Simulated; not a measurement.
# O8Zr2B2, a composed functional: a self-consistent calculation at fixed positions

Program: an electronic-structure code (development build), plane waves with its own PAW datasets. The cell is a known structure type with other elements put in, then strained and with its atoms displaced. It was generated, and needn't be a real material.

## Input

Lengths are in Å, energies in eV and positions fractional. Keys for the starting density, mixing and convergence are left out.

```yaml
crystal:
  lattice:
    - [-3.210847, 3.110858, 2.819028]
    - [3.193917, -3.087161, 2.773018]
    - [3.240444, 3.116759, -2.792191]
  atoms:
    - { symbol: O, position: [0.468302, 0.328331, 0.1596] }
    - { symbol: O, position: [0.070629, 0.402452, 0.355683] }
    - { symbol: O, position: [0.158928, 0.309149, 0.862345] }
    - { symbol: O, position: [0.05856, 0.720496, 0.668655] }
    - { symbol: O, position: [0.257667, 0.910626, 0.333325] }
    - { symbol: O, position: [0.697298, 0.515353, 0.843333] }
    - { symbol: O, position: [0.559272, 0.910042, 0.665713] }
    - { symbol: O, position: [0.667555, 0.861988, 0.168569] }
    - { symbol: Zr, position: [0.976263, 0.991764, 0.990945] }
    - { symbol: Zr, position: [0.776403, 0.22449, 0.495441] }
    - { symbol: B, position: [0.48216, 0.481606, 0.012331] }
    - { symbol: B, position: [0.229397, 0.728138, 0.483266] }
kpoints:
  mp_grid: { grid: [4, 4, 4], shift: [0.5, 0.5, 0.0] }
magnetization:
  spin_polarized: false
scf:
  occupations: { method: fermi_dirac }
  lower_state_search: "off"
hamiltonian:
  pseudopotentials: { kind: paw }
  xc: { exchange: { b88: 0.42, pbe: 0.58 }, correlation: pbesol }
basis:
  ecutwfc: 420
```

## Result

- Free energy: -13268.3314 eV per cell, -1105.6943 eV per atom (its zero depends on the PAW datasets)
- Energy extrapolated to zero smearing: -13268.2230 eV per cell
- Valence electrons: 78
- k-points at the start of the run: 32
- Spin: not polarised

Electrons near each atom are the smooth valence density's integral over a sphere (radii in Å: O 0.95, Zr 1.40, B 1.15). The spheres may overlap, only waves up to 11 Å⁻¹ are summed, and the values aren't ionic charges.

| Atom | Electrons |
|---|---|
| O 1 | 6.03 |
| O 2 | 6.03 |
| O 3 | 6.05 |
| O 4 | 5.80 |
| O 5 | 5.87 |
| O 6 | 5.73 |
| O 7 | 5.90 |
| O 8 | 5.89 |
| Zr 9 | 10.73 |
| Zr 10 | 10.83 |
| B 11 | 5.73 |
| B 12 | 5.90 |

Long-wave Fourier components of the smooth valence density, as its integral over the cell times exp(-iG·r), in electrons:

| h k l | d, Å | Re | Im |
|---|---|---|---|
| 0 0 1 | 4.496 | 0.61 | -0.34 |
| 1 -1 0 | 4.454 | -0.71 | 3.84 |
| 1 0 -1 | 4.233 | 2.69 | -3.95 |
| 0 1 0 | 4.208 | 4.56 | -3.11 |
| 1 0 0 | 4.178 | 5.48 | 3.64 |
| 0 1 -1 | 4.143 | 4.06 | 2.96 |
| 1 -1 -1 | 3.217 | 23.7 | -1.63 |
| 1 -1 1 | 3.114 | 26.3 | -1.69 |
| 1 1 -1 | 2.796 | -1.90 | 2.75 |
| 1 0 -2 | 2.554 | -0.35 | -5.86 |
| 0 1 1 | 2.551 | -3.63 | -4.02 |
| 2 -1 -1 | 2.547 | -0.41 | -6.66 |
| 1 -2 0 | 2.528 | -6.02 | 7.57 |
| 1 0 1 | 2.518 | -4.46 | 4.15 |

This state isn't known to be the ground state.
